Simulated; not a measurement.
# SAlO4, a composed functional: a self-consistent calculation at fixed positions

Program: an electronic-structure code (development build), plane waves with its own PAW datasets. The cell is a known structure type with other elements put in, at an estimated volume. It was generated, and needn't be a real material.

## Input

Lengths are in Å, energies in eV and positions fractional. Keys for the starting density, mixing and convergence are left out.

```yaml
crystal:
  lattice:
    - [0.0, 4.614366, 0.0]
    - [4.614366, 0.0, 0.0]
    - [2.307183, 2.307183, -3.545559]
  atoms:
    - { symbol: S, position: [0.0, 0.0, 0.0] }
    - { symbol: Al, position: [0.75, 0.25, 0.5] }
    - { symbol: O, position: [0.364, 0.002, 0.74] }
    - { symbol: O, position: [0.998, 0.104, 0.26] }
    - { symbol: O, position: [0.896, 0.258, 0.74] }
    - { symbol: O, position: [0.742, 0.636, 0.26] }
kpoints:
  mp_grid: { grid: [5, 5, 5], shift: [0.0, 0.0, 0.5] }
magnetization:
  spin_polarized: false
scf:
  occupations: { method: fermi_dirac, width: 0.0106 }
  lower_state_search: "off"
hamiltonian:
  pseudopotentials: { kind: paw }
  xc: { exchange: r2scan, correlation: pbe }
basis:
  ecutwfc: 500
```

## Result

- Free energy: -3716.4908 eV per cell, -619.4151 eV per atom (its zero depends on the PAW datasets)
- Energy extrapolated to zero smearing: -3716.4898 eV per cell
- Valence electrons: 33
- k-points at the start of the run: 21
- Spin: not polarised

Electrons near each atom are the smooth valence density's integral over a sphere (radii in Å: S 1.32, Al 1.40, O 0.95). The spheres may overlap, only waves up to 11 Å⁻¹ are summed, and the values aren't ionic charges.

| Atom | Electrons |
|---|---|
| S 1 | 9.07 |
| Al 2 | 6.72 |
| O 3 | 6.08 |
| O 4 | 6.08 |
| O 5 | 6.08 |
| O 6 | 6.08 |

Long-wave Fourier components of the smooth valence density, as its integral over the cell times exp(-iG·r), in electrons:

| h k l | d, Å | Re | Im |
|---|---|---|---|
| 0 1 0 | 3.868 | 8.65 | -5.33 |
| 0 1 1 | 3.868 | 8.65 | 5.33 |
| 1 0 0 | 3.868 | 8.65 | 5.33 |
| 1 0 1 | 3.868 | 8.65 | -5.33 |
| 0 0 1 | 3.546 | 0.80 | 0.00 |
| 1 1 1 | 3.263 | 3.23 | 0.00 |
| 1 -1 0 | 3.263 | 3.23 | 0.00 |
| 1 1 0 | 2.401 | 1.43 | -10.9 |
| 1 1 2 | 2.401 | 1.43 | 10.9 |
| 1 -1 1 | 2.401 | 1.43 | -10.9 |
| 1 -1 -1 | 2.401 | 1.43 | 10.9 |
| 0 2 1 | 2.307 | -6.06 | 0.00 |
| 2 0 1 | 2.307 | -6.06 | 0.00 |
| 0 1 2 | 2.104 | -3.16 | 2.56 |

This state isn't known to be the ground state.
